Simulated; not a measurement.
# Li2Tm2F8, r2SCAN: a self-consistent calculation at fixed positions

Program: an electronic-structure code (development build), plane waves with its own PAW datasets. The cell is a known structure type with other elements put in, at an estimated volume. It was generated, and needn't be a real material.

## Input

Lengths are in Å, energies in eV and positions fractional. Keys for the starting density, mixing and convergence are left out.

```yaml
crystal:
  lattice:
    - [0.0, 5.232472, 0.0]
    - [5.232472, 0.0, 0.0]
    - [2.616236, 2.616236, -5.396067]
  atoms:
    - { symbol: Li, position: [0.375, 0.125, 0.75] }
    - { symbol: Li, position: [0.625, 0.875, 0.25] }
    - { symbol: Tm, position: [0.875, 0.625, 0.75] }
    - { symbol: Tm, position: [0.125, 0.375, 0.25] }
    - { symbol: F, position: [0.8725, 0.673, 0.0872] }
    - { symbol: F, position: [0.173, 0.0403, 0.5872] }
    - { symbol: F, position: [0.5403, 0.2398, 0.0872] }
    - { symbol: F, position: [0.7398, 0.3725, 0.5872] }
    - { symbol: F, position: [0.1275, 0.327, 0.9128] }
    - { symbol: F, position: [0.827, 0.9597, 0.4128] }
    - { symbol: F, position: [0.4597, 0.7602, 0.9128] }
    - { symbol: F, position: [0.2602, 0.6275, 0.4128] }
kpoints:
  mp_grid: { grid: [4, 4, 4], shift: [0.0, 0.0, 0.5] }
magnetization:
  spin_polarized: false
scf:
  occupations: { method: methfessel_paxton, width: 0.0101 }
hamiltonian:
  pseudopotentials: { kind: paw }
  xc: r2scan
basis:
  ecutwfc: 500
```

## Result

- Free energy: -32753.3449 eV per cell, -2729.4454 eV per atom (its zero depends on the PAW datasets)
- Energy extrapolated to zero smearing: -32753.3447 eV per cell
- Valence electrons: 108
- k-points at the start of the run: 32 (the crystal's symmetry wasn't imposed)
- Spin: not polarised

Electrons near each atom are the smooth valence density's integral over a sphere (radii in Å: Li 1.40, Tm 1.40, F 0.96). The spheres may overlap, only waves up to 11 Å⁻¹ are summed, and the values aren't ionic charges.

| Atom | Electrons |
|---|---|
| Li 1 | 3.56 |
| Li 2 | 3.56 |
| Tm 3 | 20.74 |
| Tm 4 | 20.74 |
| F 5 | 6.76 |
| F 6 | 6.76 |
| F 7 | 6.76 |
| F 8 | 6.76 |
| F 9 | 6.76 |
| F 10 | 6.76 |
| F 11 | 6.76 |
| F 12 | 6.76 |

Long-wave Fourier components of the smooth valence density, as its integral over the cell times exp(-iG·r), in electrons:

| h k l | d, Å | Re | Im |
|---|---|---|---|
| 0 1 0 | 4.708 | -25.2 | 0.00 |
| 1 0 0 | 4.708 | 25.2 | 0.00 |
| 0 1 1 | 4.708 | -25.2 | 0.00 |
| 1 0 1 | 4.708 | -25.2 | 0.00 |
| 1 1 0 | 3.051 | -32.8 | 0.00 |
| 1 1 2 | 3.051 | 32.8 | 0.00 |
| 1 -1 1 | 3.051 | 32.8 | 0.00 |
| 1 -1 -1 | 3.051 | -32.8 | 0.00 |
| 0 1 2 | 2.964 | 8.04 | 0.00 |
| 0 1 -1 | 2.964 | 8.04 | 0.00 |
| 1 0 2 | 2.964 | -8.04 | 0.00 |
| 1 0 -1 | 2.964 | 8.04 | 0.00 |
| 0 0 2 | 2.698 | -13.7 | 0.00 |
| 0 2 1 | 2.616 | 3.49 | 0.00 |

This state isn't known to be the ground state.
